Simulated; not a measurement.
# W2In4As4, a composed functional: a self-consistent calculation at fixed positions

Program: an electronic-structure code (development build), plane waves with its own PAW datasets. The cell is a known structure type with other elements put in, at an estimated volume. It was generated, and needn't be a real material.

## Input

Lengths are in Å, energies in eV and positions fractional. Keys for the starting density, mixing and convergence are left out.

```yaml
crystal:
  lattice:
    - [3.913114, 0.0, 0.0]
    - [-1.956557, 3.388861, 0.0]
    - [0.0, 0.0, 16.86332]
  atoms:
    - { symbol: W, position: [0.0, 0.0, 0.0] }
    - { symbol: W, position: [0.0, 0.0, 0.5] }
    - { symbol: In, position: [0.6667, 0.3333, 0.17155] }
    - { symbol: In, position: [0.3334, 0.6667, 0.67155] }
    - { symbol: In, position: [0.6667, 0.3333, 0.32845] }
    - { symbol: In, position: [0.3333, 0.6666, 0.82845] }
    - { symbol: As, position: [0.3333, 0.6667, 0.10706] }
    - { symbol: As, position: [0.6666, 0.3333, 0.60706] }
    - { symbol: As, position: [0.3333, 0.6667, 0.39294] }
    - { symbol: As, position: [0.6667, 0.3334, 0.89294] }
kpoints:
  mp_grid: { grid: [5, 5, 1], shift: [0.0, 0.0, 0.0] }
magnetization:
  spin_polarized: false
scf:
  occupations: { method: fermi_dirac, width: 0.0448 }
  lower_state_search: "off"
hamiltonian:
  pseudopotentials: { kind: paw }
  xc:
    exchange: { pbe: { weight: 1.0, kappa: 0.988, mu: 0.1089 } }
    correlation: pbe
basis:
  ecutwfc: 420
```

## Result

- Free energy: -61647.1616 eV per cell, -6164.7162 eV per atom (its zero depends on the PAW datasets)
- Energy extrapolated to zero smearing: -61647.1275 eV per cell
- Valence electrons: 140
- k-points at the start of the run: 9
- Spin: not polarised

Electrons near each atom are the smooth valence density's integral over a sphere (radii in Å: W 1.40, In 1.40, As 1.40). The spheres may overlap, only waves up to 11 Å⁻¹ are summed, and the values aren't ionic charges.

| Atom | Electrons |
|---|---|
| W 1 | 11.94 |
| W 2 | 11.94 |
| In 3 | 11.74 |
| In 4 | 11.74 |
| In 5 | 11.74 |
| In 6 | 11.74 |
| As 7 | 14.30 |
| As 8 | 14.30 |
| As 9 | 14.30 |
| As 10 | 14.30 |

Long-wave Fourier components of the smooth valence density, as its integral over the cell times exp(-iG·r), in electrons:

| h k l | d, Å | Re | Im |
|---|---|---|---|
| 0 0 2 | 8.432 | 11.8 | 0.00 |
| 0 0 4 | 4.216 | -38.6 | 0.00 |
| 0 1 0 | 3.389 | -21.8 | 0.00 |
| 1 0 0 | 3.389 | -21.8 | 0.00 |
| 1 -1 0 | 3.389 | -21.9 | 0.00 |
| 0 1 1 | 3.322 | -1.92 | -0.01 |
| 0 1 -1 | 3.322 | 1.91 | 0.01 |
| 1 0 1 | 3.322 | 1.92 | -0.01 |
| 1 0 -1 | 3.322 | -1.91 | 0.01 |
| 1 -1 1 | 3.322 | -1.91 | 0.02 |
| 1 -1 -1 | 3.322 | 1.91 | -0.02 |
| 0 1 2 | 3.144 | 19.4 | -0.01 |
| 0 1 -2 | 3.144 | 19.4 | 0.01 |
| 1 0 2 | 3.144 | 19.4 | 0.01 |

This state isn't known to be the ground state.
